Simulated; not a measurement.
# Br6Y2, r2SCAN: a self-consistent calculation at fixed positions

Program: an electronic-structure code (development build), plane waves with its own PAW datasets. The cell is a known structure type with other elements put in, then strained and with its atoms displaced. It was generated, and needn't be a real material.

## Input

Lengths are in Å, energies in eV and positions fractional. Keys for the starting density, mixing and convergence are left out.

```yaml
crystal:
  lattice:
    - [3.94748, 6.960112, -0.209207]
    - [-4.036554, 7.011539, -0.292799]
    - [0.046585, -0.161521, 4.394331]
  atoms:
    - { symbol: Br, position: [0.308149, 0.106028, 0.202502] }
    - { symbol: Br, position: [0.939446, 0.346082, 0.754207] }
    - { symbol: Br, position: [0.639759, 0.266643, 0.261166] }
    - { symbol: Br, position: [0.700033, 0.90889, 0.740099] }
    - { symbol: Br, position: [0.07189, 0.62761, 0.261892] }
    - { symbol: Br, position: [0.367288, 0.693622, 0.758674] }
    - { symbol: "Y", position: [0.636046, 0.676298, 0.277585] }
    - { symbol: "Y", position: [0.325752, 0.341594, 0.826618] }
kpoints:
  mp_grid: { grid: [3, 3, 4], shift: [0.5, 0.5, 0.5] }
magnetization:
  spin_polarized: false
scf:
  occupations: { method: fermi_dirac }
  lower_state_search: "off"
hamiltonian:
  pseudopotentials: { kind: paw }
  xc: r2scan
basis:
  ecutwfc: 500
```

## Result

- Free energy: -24492.0208 eV per cell, -3061.5026 eV per atom (its zero depends on the PAW datasets)
- Energy extrapolated to zero smearing: -24492.0208 eV per cell
- Valence electrons: 64
- k-points at the start of the run: 18
- Spin: not polarised

Electrons near each atom are the smooth valence density's integral over a sphere (radii in Å: Br 1.40, Y 1.40). The spheres may overlap, only waves up to 11 Å⁻¹ are summed, and the values aren't ionic charges.

| Atom | Electrons |
|---|---|
| Br 1 | 6.18 |
| Br 2 | 6.08 |
| Br 3 | 6.10 |
| Br 4 | 6.11 |
| Br 5 | 6.12 |
| Br 6 | 6.12 |
| Y 7 | 8.50 |
| Y 8 | 8.63 |

Long-wave Fourier components of the smooth valence density, as the integral over the cell of the density times exp(-iG·r), in electrons:

| h k l | d, Å | Re | Im |
|---|---|---|---|
| 1 1 0 | 6.971 | -10.3 | 1.19 |
| 0 1 0 | 6.963 | -9.42 | -1.03 |
| 1 0 0 | 6.893 | -10.8 | -1.29 |
| 0 0 1 | 4.385 | 2.94 | -0.46 |
| 1 2 0 | 4.037 | 2.00 | 0.94 |
| 2 1 0 | 3.996 | 4.03 | 1.99 |
| 1 -1 0 | 3.991 | 2.91 | 4.01 |
| 1 1 -1 | 3.839 | 1.74 | 1.75 |
| 0 1 -1 | 3.804 | -4.44 | -3.85 |
| 1 0 -1 | 3.731 | -6.13 | -6.69 |
| 1 0 1 | 3.670 | 3.84 | -3.36 |
| 0 1 1 | 3.623 | 3.71 | -4.46 |
| 1 1 1 | 3.596 | -5.29 | 2.62 |
| 2 2 0 | 3.486 | -6.78 | -1.07 |

This state isn't known to be the ground state.
